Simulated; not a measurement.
# C2Cl2O4Rb2, r2SCAN0: a self-consistent calculation at fixed positions

Program: an electronic-structure code (development build), plane waves with its own PAW datasets. The cell is a known structure type with other elements put in, at an estimated volume. It was generated, and needn't be a real material.

## Input

Lengths are in Å, energies in eV and positions fractional. Keys for the starting density, mixing and convergence are left out.

```yaml
crystal:
  lattice:
    - [3.105875, 3.069437, 0.0]
    - [3.105875, -3.069437, 0.0]
    - [0.898247, 0.0, -9.80935]
  atoms:
    - { symbol: C, position: [0.633, 0.367, 0.5] }
    - { symbol: C, position: [0.367, 0.633, 0.5] }
    - { symbol: Cl, position: [0.273, 0.273, 0.8811] }
    - { symbol: Cl, position: [0.727, 0.727, 0.1189] }
    - { symbol: O, position: [0.788, 0.328, 0.6109] }
    - { symbol: O, position: [0.672, 0.212, 0.3891] }
    - { symbol: O, position: [0.212, 0.672, 0.3891] }
    - { symbol: O, position: [0.328, 0.788, 0.6109] }
    - { symbol: Rb, position: [0.7732, 0.7732, 0.777] }
    - { symbol: Rb, position: [0.2268, 0.2268, 0.223] }
kpoints:
  mp_grid: { grid: [3, 3, 1], shift: [0, 0, 0] }
magnetization:
  spin_polarized: false
scf:
  occupations: { method: fermi_dirac }
hamiltonian:
  pseudopotentials: { kind: paw }
  xc: r2scan0
basis:
  ecutwfc: 500
```

## Result

The hybrid ran on the mesh above. Its free energy and density were then corrected to a 4×4×2 mesh, by adding the change that an r2SCAN run showed between the two meshes.

- Free energy: -11496.2184 eV per cell, -1149.6218 eV per atom (its zero depends on the PAW datasets)
- Valence electrons: 64
- k-points at the start of the run: 4
- Spin: not polarised

Electrons near each atom are the smooth valence density's integral over a sphere (radii in Å: C 1.06, Cl 1.28, O 0.95, Rb 1.40). The spheres may overlap, only waves up to 11 Å⁻¹ are summed, and the values aren't ionic charges.

| Atom | Electrons |
|---|---|
| C 1 | 4.91 |
| C 2 | 4.91 |
| Cl 3 | 6.06 |
| Cl 4 | 6.06 |
| O 5 | 5.80 |
| O 6 | 5.80 |
| O 7 | 5.80 |
| O 8 | 5.80 |
| Rb 9 | 7.51 |
| Rb 10 | 7.51 |

Long-wave Fourier components of the smooth valence density, as its integral over the cell times exp(-iG·r), in electrons:

| h k l | d, Å | Re | Im |
|---|---|---|---|
| 0 0 1 | 9.809 | -12.9 | 0.00 |
| 0 0 2 | 4.905 | -1.68 | 0.00 |
| 0 1 0 | 4.357 | -5.89 | 0.00 |
| 1 0 0 | 4.357 | -5.89 | 0.00 |
| 0 1 1 | 4.081 | -0.60 | 0.00 |
| 1 0 1 | 4.081 | -0.60 | 0.00 |
| 0 1 -1 | 3.890 | 9.56 | 0.00 |
| 1 0 -1 | 3.890 | 9.56 | 0.00 |
| 0 1 2 | 3.367 | 0.88 | 0.00 |
| 1 0 2 | 3.367 | 0.88 | 0.00 |
| 0 0 3 | 3.270 | -4.43 | 0.00 |
| 0 1 -2 | 3.158 | -9.86 | 0.00 |
| 1 0 -2 | 3.158 | -9.86 | 0.00 |
| 1 1 0 | 3.093 | 2.48 | 0.00 |

This state isn't known to be the ground state.
